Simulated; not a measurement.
# Al2Nd2, r2SCAN: a self-consistent calculation at fixed positions

Program: an electronic-structure code (development build), plane waves with its own PAW datasets. The cell matches entry 9008801 of the Crystallography Open Database, at 1.018 times its volume per atom.

## Input

Lengths are in Å, energies in eV and positions fractional. Keys for the starting density, mixing and convergence are left out.

```yaml
crystal:
  lattice:
    - [3.75197651, 0.0, 0.0]
    - [0.0, 3.75197651, 0.0]
    - [0.0, 0.0, 7.50395302]
  atoms:
    - { symbol: Al, position: [0.0, 0.0, 0.0] }
    - { symbol: Al, position: [0.0, 0.0, 0.5] }
    - { symbol: Nd, position: [0.5, 0.5, 0.25], spin: 3.0 }
    - { symbol: Nd, position: [0.5, 0.5, 0.75], spin: -3.0 }
kpoints:
  mp_grid: { grid: [5, 5, 3], shift: [0.0, 0.0, 0.5] }
magnetization:
  spin_polarized: true
scf:
  occupations: { method: gaussian, width: 0.0354 }
hamiltonian:
  pseudopotentials: { kind: paw }
  xc: r2scan
basis:
  ecutwfc: 500
```

## Result

- Free energy: -15772.9661 eV per cell, -3943.2415 eV per atom (its zero depends on the PAW datasets)
- Energy extrapolated to zero smearing: -15772.9659 eV per cell
- Valence electrons: 34
- k-points at the start of the run: 38 (the crystal's symmetry wasn't imposed)
- Spin: collinear
- Total spin moment of the cell: about 0.0 μB

Electrons near each atom are the smooth valence density's integral over a sphere (radii in Å: Al 1.40, Nd 1.40). The spheres may overlap, only waves up to 11 Å⁻¹ are summed, and the values aren't ionic charges. The spin moments are the program's own, from other spheres that don't overlap.

| Atom | Electrons | Spin moment, μB |
|---|---|---|
| Al 1 | 1.92 | 0.00 |
| Al 2 | 1.92 | 0.00 |
| Nd 3 | 11.51 | 3.31 |
| Nd 4 | 11.51 | -3.31 |

Long-wave Fourier components of the smooth valence density, as its integral over the cell times exp(-iG·r), in electrons:

| h k l | d, Å | Re | Im |
|---|---|---|---|
| 0 0 2 | 3.752 | -14.4 | 0.00 |
| 0 1 0 | 3.752 | -14.4 | 0.00 |
| 1 0 0 | 3.752 | -14.4 | 0.00 |
| 0 1 2 | 2.653 | 11.4 | 0.00 |
| 0 1 -2 | 2.653 | 11.4 | 0.00 |
| 1 0 2 | 2.653 | 11.4 | 0.00 |
| 1 0 -2 | 2.653 | 11.4 | 0.00 |
| 1 1 0 | 2.653 | 11.3 | 0.00 |
| 1 -1 0 | 2.653 | 11.4 | 0.00 |
| 1 1 2 | 2.166 | -8.14 | 0.00 |
| 1 1 -2 | 2.166 | -8.14 | 0.00 |
| 1 -1 2 | 2.166 | -8.13 | 0.00 |
| 1 -1 -2 | 2.166 | -8.13 | 0.00 |
| 0 0 4 | 1.876 | 5.16 | 0.00 |

This state isn't known to be the ground state. An open f shell has many self-consistent states, and a run often ends in a higher one.
